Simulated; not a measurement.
# Te2TbRh2, revPBE: a self-consistent calculation at fixed positions

Program: an electronic-structure code (development build), plane waves with its own PAW datasets. The cell is a known structure type with other elements put in, then strained and with its atoms displaced. It was generated, and needn't be a real material.

## Input

Lengths are in Å, energies in eV and positions fractional. Keys for the starting density, mixing and convergence are left out.

```yaml
crystal:
  lattice:
    - [0.012324, 4.526926, 0.002846]
    - [4.514047, 0.012324, 0.009318]
    - [2.251674, 2.266109, -5.587758]
  atoms:
    - { symbol: Te, position: [0.356886, 0.389119, 0.28451] }
    - { symbol: Te, position: [0.633189, 0.577972, 0.759597] }
    - { symbol: Tb, position: [0.014622, 0.026824, 0.987854] }
    - { symbol: Rh, position: [0.756857, 0.285338, 0.493051] }
    - { symbol: Rh, position: [0.227176, 0.691969, 0.502565] }
kpoints:
  mp_grid: { grid: [4, 4, 3], shift: [0.0, 0.5, 0.5] }
magnetization:
  spin_polarized: false
scf:
  occupations: { method: fermi_dirac }
  lower_state_search: "off"
hamiltonian:
  pseudopotentials: { kind: paw }
  xc: revpbe
basis:
  ecutwfc: 420
```

## Result

- Free energy: -36736.9392 eV per cell, -7347.3878 eV per atom (its zero depends on the PAW datasets)
- Energy extrapolated to zero smearing: -36736.4681 eV per cell
- Valence electrons: 85
- k-points at the start of the run: 24
- Spin: not polarised

Electrons near each atom are the smooth valence density's integral over a sphere (radii in Å: Te 1.40, Tb 1.40, Rh 1.40). The spheres may overlap, only waves up to 11 Å⁻¹ are summed, and the values aren't ionic charges.

| Atom | Electrons |
|---|---|
| Te 1 | 14.55 |
| Te 2 | 14.33 |
| Tb 3 | 16.78 |
| Rh 4 | 16.47 |
| Rh 5 | 16.59 |

Long-wave Fourier components of the smooth valence density, as its integral over the cell times exp(-iG·r), in electrons:

| h k l | d, Å | Re | Im |
|---|---|---|---|
| 0 0 1 | 5.594 | -15.7 | 1.10 |
| 1 0 0 | 4.198 | 1.42 | -1.65 |
| 1 0 1 | 4.194 | -4.13 | 1.45 |
| 0 1 0 | 4.192 | -13.2 | -4.99 |
| 0 1 1 | 4.180 | 9.56 | -0.35 |
| 1 1 1 | 3.205 | 10.4 | -5.23 |
| 1 -1 0 | 3.188 | 8.87 | 0.05 |
| 0 1 -1 | 2.881 | 28.4 | 0.29 |
| 1 0 -1 | 2.880 | 23.0 | 0.50 |
| 1 0 2 | 2.877 | 25.2 | -2.58 |
| 0 1 2 | 2.869 | 22.5 | -3.49 |
| 0 0 2 | 2.797 | 14.3 | 7.07 |
| 1 1 0 | 2.786 | 31.0 | -0.29 |
| 1 1 2 | 2.776 | 25.2 | 2.35 |

This state isn't known to be the ground state.
